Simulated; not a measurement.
# Se6Tm2Ba2Au2, PBE: a self-consistent calculation at fixed positions

Program: an electronic-structure code (development build), plane waves with its own PAW datasets. The cell is disordered. It was generated, and needn't be a real material.

## Input

Lengths are in Å, energies in eV and positions fractional. Keys for the starting density, mixing and convergence are left out.

```yaml
crystal:
  lattice:
    - [6.799941, -0.920369, 0.620506]
    - [-0.615298, 6.053987, 0.981963]
    - [1.533803, -0.907076, 7.832301]
  atoms:
    - { symbol: Se, position: [0.514494, 0.059611, 0.031246] }
    - { symbol: Se, position: [0.24133, 0.716145, 0.326642] }
    - { symbol: Se, position: [0.275254, 0.524315, 0.042319] }
    - { symbol: Se, position: [0.595835, 0.795572, 0.798559] }
    - { symbol: Tm, position: [0.811407, 0.371934, 0.228778] }
    - { symbol: Tm, position: [0.765152, 0.852801, 0.412229] }
    - { symbol: Ba, position: [0.050997, 0.167945, 0.842293] }
    - { symbol: Ba, position: [0.258999, 0.219145, 0.367994] }
    - { symbol: Se, position: [0.522192, 0.357754, 0.802867] }
    - { symbol: Se, position: [0.611225, 0.704684, 0.111263] }
    - { symbol: Au, position: [0.94268, 0.644999, 0.866539] }
    - { symbol: Au, position: [0.897746, 0.456376, 0.574486] }
kpoints:
  mp_grid: { grid: [3, 3, 3], shift: [0.0, 0.5, 0.5] }
magnetization:
  spin_polarized: false
scf:
  occupations: { method: fermi_dirac }
  lower_state_search: "off"
hamiltonian:
  pseudopotentials: { kind: paw }
  xc: pbe
basis:
  ecutwfc: 420
```

## Result

- Free energy: -96836.9213 eV per cell, -8069.7434 eV per atom (its zero depends on the PAW datasets)
- Energy extrapolated to zero smearing: -96836.4884 eV per cell
- Valence electrons: 200
- k-points at the start of the run: 14
- Spin: not polarised

Electrons near each atom are the smooth valence density's integral over a sphere (radii in Å: Se 1.40, Tm 1.40, Ba 1.40, Au 1.40). The spheres may overlap, only waves up to 11 Å⁻¹ are summed, and the values aren't ionic charges.

| Atom | Electrons |
|---|---|
| Se 1 | 15.11 |
| Se 2 | 15.07 |
| Se 3 | 15.18 |
| Se 4 | 15.10 |
| Tm 5 | 20.90 |
| Tm 6 | 20.83 |
| Ba 7 | 7.42 |
| Ba 8 | 7.49 |
| Se 9 | 15.06 |
| Se 10 | 15.23 |
| Au 11 | 17.88 |
| Au 12 | 17.89 |

Long-wave Fourier components of the smooth valence density, as its integral over the cell times exp(-iG·r), in electrons:

| h k l | d, Å | Re | Im |
|---|---|---|---|
| 0 0 1 | 7.650 | 22.7 | -11.8 |
| 1 0 0 | 6.410 | -7.37 | 38.0 |
| 0 1 0 | 5.992 | -36.1 | 24.1 |
| 1 0 1 | 5.870 | -33.9 | -11.6 |
| 1 -1 0 | 4.996 | -14.0 | 5.82 |
| 0 1 1 | 4.949 | -3.33 | -3.76 |
| 1 -1 1 | 4.524 | 12.9 | 18.6 |
| 0 1 -1 | 4.515 | -11.6 | 2.66 |
| 1 0 -1 | 4.310 | -26.9 | -10.1 |
| 1 1 0 | 3.943 | -31.7 | -3.59 |
| 1 1 1 | 3.926 | -8.67 | -8.04 |
| 1 -1 -1 | 3.909 | -16.6 | -12.9 |
| 1 0 2 | 3.838 | 4.88 | -0.43 |
| 0 0 2 | 3.825 | -7.60 | 24.9 |

This state isn't known to be the ground state.
